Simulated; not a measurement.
# Au6Li2Sc2Mg6B2, PBE: a self-consistent calculation at fixed positions

Program: an electronic-structure code (development build), plane waves with its own PAW datasets. The cell is a stack of two films. It was generated, and needn't be a real material.

## Input

Lengths are in Å, energies in eV and positions fractional. Keys for the starting density, mixing and convergence are left out.

```yaml
crystal:
  lattice:
    - [5.048157, 0.2682, 0.036901]
    - [-0.223179, -4.230715, 0.1547]
    - [0.109408, -0.551197, 14.223608]
  atoms:
    - { symbol: Au, position: [0.065328, 0.853346, 0.161323] }
    - { symbol: Au, position: [0.55228, 0.813013, 0.380904] }
    - { symbol: Au, position: [0.563638, 0.830085, 0.162909] }
    - { symbol: Au, position: [0.059712, 0.830186, 0.376692] }
    - { symbol: Au, position: [0.316305, 0.338155, 0.051235] }
    - { symbol: Au, position: [0.818684, 0.345995, 0.268501] }
    - { symbol: Li, position: [0.818133, 0.328522, 0.051917] }
    - { symbol: Li, position: [0.309667, 0.335618, 0.271067] }
    - { symbol: Sc, position: [0.956847, 0.03697, 0.661383] }
    - { symbol: Sc, position: [0.960484, 0.029852, 0.915732] }
    - { symbol: Mg, position: [0.462505, 0.529098, 0.661207] }
    - { symbol: Mg, position: [0.467979, 0.525609, 0.911865] }
    - { symbol: Mg, position: [0.463267, 0.027773, 0.536327] }
    - { symbol: Mg, position: [0.454198, 0.03396, 0.786563] }
    - { symbol: Mg, position: [0.956055, 0.513149, 0.53435] }
    - { symbol: Mg, position: [0.97143, 0.531735, 0.786663] }
    - { symbol: B, position: [0.464939, 0.529304, 0.534319] }
    - { symbol: B, position: [0.463043, 0.53392, 0.785489] }
kpoints:
  mp_grid: { grid: [4, 4, 2], shift: [0.0, 0.0, 0.5] }
magnetization:
  spin_polarized: false
scf:
  occupations: { method: fermi_dirac }
  lower_state_search: "off"
hamiltonian:
  pseudopotentials: { kind: paw }
  xc: pbe
basis:
  ecutwfc: 420
```

## Result

- Free energy: -95422.0530 eV per cell, -5301.2252 eV per atom (its zero depends on the PAW datasets)
- Energy extrapolated to zero smearing: -95421.9097 eV per cell
- Valence electrons: 208
- k-points at the start of the run: 16
- Spin: not polarised

Electrons near each atom are the smooth valence density's integral over a sphere (radii in Å: Au 1.40, Li 1.40, Sc 1.40, Mg 1.40, B 1.15). The spheres may overlap, only waves up to 11 Å⁻¹ are summed, and the values aren't ionic charges.

| Atom | Electrons |
|---|---|
| Au 1 | 18.03 |
| Au 2 | 18.03 |
| Au 3 | 17.98 |
| Au 4 | 18.02 |
| Au 5 | 18.01 |
| Au 6 | 17.86 |
| Li 7 | 2.99 |
| Li 8 | 2.94 |
| Sc 9 | 9.63 |
| Sc 10 | 9.49 |
| Mg 11 | 10.14 |
| Mg 12 | 10.01 |
| Mg 13 | 9.50 |
| Mg 14 | 9.50 |
| Mg 15 | 9.15 |
| Mg 16 | 9.23 |
| B 17 | 2.82 |
| B 18 | 3.10 |

Long-wave Fourier components of the smooth valence density, as its integral over the cell times exp(-iG·r), in electrons:

| h k l | d, Å | Re | Im |
|---|---|---|---|
| 0 0 1 | 14.192 | 0.31 | -30.6 |
| 0 0 2 | 7.096 | -16.7 | -3.65 |
| 1 0 0 | 5.026 | -4.50 | -1.91 |
| 1 0 1 | 4.769 | 5.15 | -19.3 |
| 0 0 3 | 4.731 | -5.60 | -8.61 |
| 1 0 -1 | 4.707 | -11.6 | -5.75 |
| 0 1 0 | 4.204 | 5.55 | 21.9 |
| 1 0 2 | 4.143 | -17.9 | -14.5 |
| 0 1 1 | 4.117 | 14.2 | -30.8 |
| 1 0 -2 | 4.062 | -1.22 | -22.4 |
| 0 1 -1 | 3.949 | -26.3 | -4.38 |
| 0 1 2 | 3.744 | -13.6 | -6.69 |
| 0 0 4 | 3.548 | -20.5 | -0.82 |
| 0 1 -2 | 3.501 | 5.37 | -8.62 |

This state isn't known to be the ground state.
